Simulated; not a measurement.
# Sr2Ga2H2Si2, PBE: a self-consistent calculation at fixed positions

Program: an electronic-structure code (development build), plane waves with its own PAW datasets. The cell is strained, with displaced atoms. It was generated, and needn't be a real material.

## Input

Lengths are in Å, energies in eV and positions fractional. Keys for the starting density, mixing and convergence are left out.

```yaml
crystal:
  lattice:
    - [6.462303, 3.745473, -0.018528]
    - [-2.126176, 3.697105, 0.103312]
    - [-0.072766, 0.10048, 5.176292]
  atoms:
    - { symbol: Sr, position: [0.99536, 0.010894, 0.981546] }
    - { symbol: Sr, position: [0.511616, 0.500776, 0.988618] }
    - { symbol: Ga, position: [0.329251, 0.023984, 0.567052] }
    - { symbol: Ga, position: [0.840596, 0.503716, 0.549995] }
    - { symbol: H, position: [0.342512, 0.011255, 0.928432] }
    - { symbol: H, position: [0.835939, 0.484798, 0.896521] }
    - { symbol: Si, position: [0.172752, 0.491947, 0.425548] }
    - { symbol: Si, position: [0.669353, 0.983405, 0.445801] }
kpoints:
  mp_grid: { grid: [3, 4, 4], shift: [0.5, 0.0, 0.0] }
magnetization:
  spin_polarized: false
scf:
  occupations: { method: gaussian, width: 0.0718 }
  lower_state_search: "off"
hamiltonian:
  pseudopotentials: { kind: paw }
  xc: pbe
basis:
  ecutwfc: 420
```

## Result

- Free energy: -15960.6885 eV per cell, -1995.0861 eV per atom (its zero depends on the PAW datasets)
- Energy extrapolated to zero smearing: -15960.6885 eV per cell
- Valence electrons: 56
- k-points at the start of the run: 26
- Spin: not polarised

Electrons near each atom are the smooth valence density's integral over a sphere (radii in Å: Sr 1.40, Ga 1.40, H 0.66, Si 1.40). The spheres may overlap, only waves up to 11 Å⁻¹ are summed, and the values aren't ionic charges.

| Atom | Electrons |
|---|---|
| Sr 1 | 8.02 |
| Sr 2 | 8.01 |
| Ga 3 | 12.08 |
| Ga 4 | 12.13 |
| H 5 | 0.65 |
| H 6 | 0.68 |
| Si 7 | 3.22 |
| Si 8 | 3.21 |

Long-wave Fourier components of the smooth valence density, as its integral over the cell times exp(-iG·r), in electrons:

| h k l | d, Å | Re | Im |
|---|---|---|---|
| 1 0 0 | 7.469 | 0.66 | 0.42 |
| 0 0 1 | 5.172 | -9.87 | 8.25 |
| 1 0 -1 | 4.262 | -1.45 | 0.56 |
| 0 1 0 | 4.261 | -0.13 | -1.79 |
| 1 0 1 | 4.242 | -0.20 | 0.46 |
| 2 0 0 | 3.735 | -1.05 | 15.5 |
| 1 1 0 | 3.707 | -3.12 | -15.4 |
| 1 -1 0 | 3.696 | 0.27 | -15.9 |
| 0 1 1 | 3.369 | 1.09 | 1.77 |
| 0 1 -1 | 3.214 | -0.19 | -0.55 |
| 1 -1 -1 | 3.072 | 9.53 | 14.4 |
| 1 1 1 | 3.071 | 26.7 | 7.72 |
| 2 0 -1 | 3.035 | 25.1 | -10.3 |
| 2 0 1 | 3.020 | 10.8 | -14.6 |

This state isn't known to be the ground state.
